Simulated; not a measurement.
# Co7Mo6, PBE: a self-consistent calculation at fixed positions

Program: an electronic-structure code (development build), plane waves with its own PAW datasets. The cell is strained, with displaced atoms. It was generated, and needn't be a real material.

## Input

Lengths are in Å, energies in eV and positions fractional. Keys for the starting density, mixing and convergence are left out.

```yaml
crystal:
  lattice:
    - [2.407072, 4.163514, 0.00053]
    - [-2.403744, 4.161593, -0.004308]
    - [0.007566, -2.778947, 8.625391]
  atoms:
    - { symbol: Co, position: [0.068876, 0.113366, 0.759109] }
    - { symbol: Co, position: [0.584576, 0.094221, 0.751817] }
    - { symbol: Co, position: [0.117675, 0.573634, 0.769084] }
    - { symbol: Co, position: [0.426634, 0.90343, 0.238132] }
    - { symbol: Co, position: [0.911982, 0.904124, 0.225355] }
    - { symbol: Co, position: [0.923504, 0.422089, 0.23429] }
    - { symbol: Mo, position: [0.160749, 0.188221, 0.489698] }
    - { symbol: Mo, position: [0.833217, 0.855804, 0.51635] }
    - { symbol: Co, position: [0.040822, 0.993285, 0.017393] }
    - { symbol: Mo, position: [0.456771, 0.42824, 0.355714] }
    - { symbol: Mo, position: [0.556589, 0.519241, 0.630747] }
    - { symbol: Mo, position: [0.364367, 0.361476, 0.044487] }
    - { symbol: Mo, position: [0.65483, 0.638177, 0.961518] }
kpoints:
  mp_grid: { grid: [5, 5, 2], shift: [0.0, 0.5, 0.5] }
magnetization:
  spin_polarized: false
scf:
  occupations: { method: fermi_dirac }
  lower_state_search: "off"
hamiltonian:
  pseudopotentials: { kind: paw }
  xc: pbe
basis:
  ecutwfc: 420
```

## Result

- Free energy: -65618.5201 eV per cell, -5047.5785 eV per atom (its zero depends on the PAW datasets)
- Energy extrapolated to zero smearing: -65618.2345 eV per cell
- Valence electrons: 203
- k-points at the start of the run: 25
- Spin: not polarised

Electrons near each atom are the smooth valence density's integral over a sphere (radii in Å: Co 1.39, Mo 1.40). The spheres may overlap, only waves up to 11 Å⁻¹ are summed, and the values aren't ionic charges.

| Atom | Electrons |
|---|---|
| Co 1 | 17.15 |
| Co 2 | 17.19 |
| Co 3 | 17.13 |
| Co 4 | 17.23 |
| Co 5 | 17.15 |
| Co 6 | 17.22 |
| Mo 7 | 12.80 |
| Mo 8 | 12.81 |
| Co 9 | 16.95 |
| Mo 10 | 12.99 |
| Mo 11 | 12.98 |
| Mo 12 | 12.57 |
| Mo 13 | 12.56 |

Long-wave Fourier components of the smooth valence density, as its integral over the cell times exp(-iG·r), in electrons:

| h k l | d, Å | Re | Im |
|---|---|---|---|
| 0 0 1 | 8.624 | 7.08 | -2.29 |
| 0 0 2 | 4.312 | -36.5 | -8.90 |
| 1 0 0 | 4.115 | 16.3 | -2.54 |
| 1 1 -1 | 4.110 | 20.7 | -6.73 |
| 0 1 0 | 4.110 | 13.3 | -5.40 |
| 0 1 -1 | 3.966 | -5.99 | 7.14 |
| 1 0 -1 | 3.965 | 2.62 | -2.86 |
| 1 1 0 | 3.961 | 1.95 | 2.31 |
| 1 0 1 | 3.505 | 13.9 | -4.51 |
| 1 1 -2 | 3.502 | 14.1 | 0.01 |
| 0 1 1 | 3.498 | 15.9 | 2.96 |
| 0 1 -2 | 3.248 | -7.52 | 8.28 |
| 1 0 -2 | 3.243 | -11.1 | 1.44 |
| 1 1 1 | 3.242 | -4.91 | -1.12 |

This state isn't known to be the ground state.
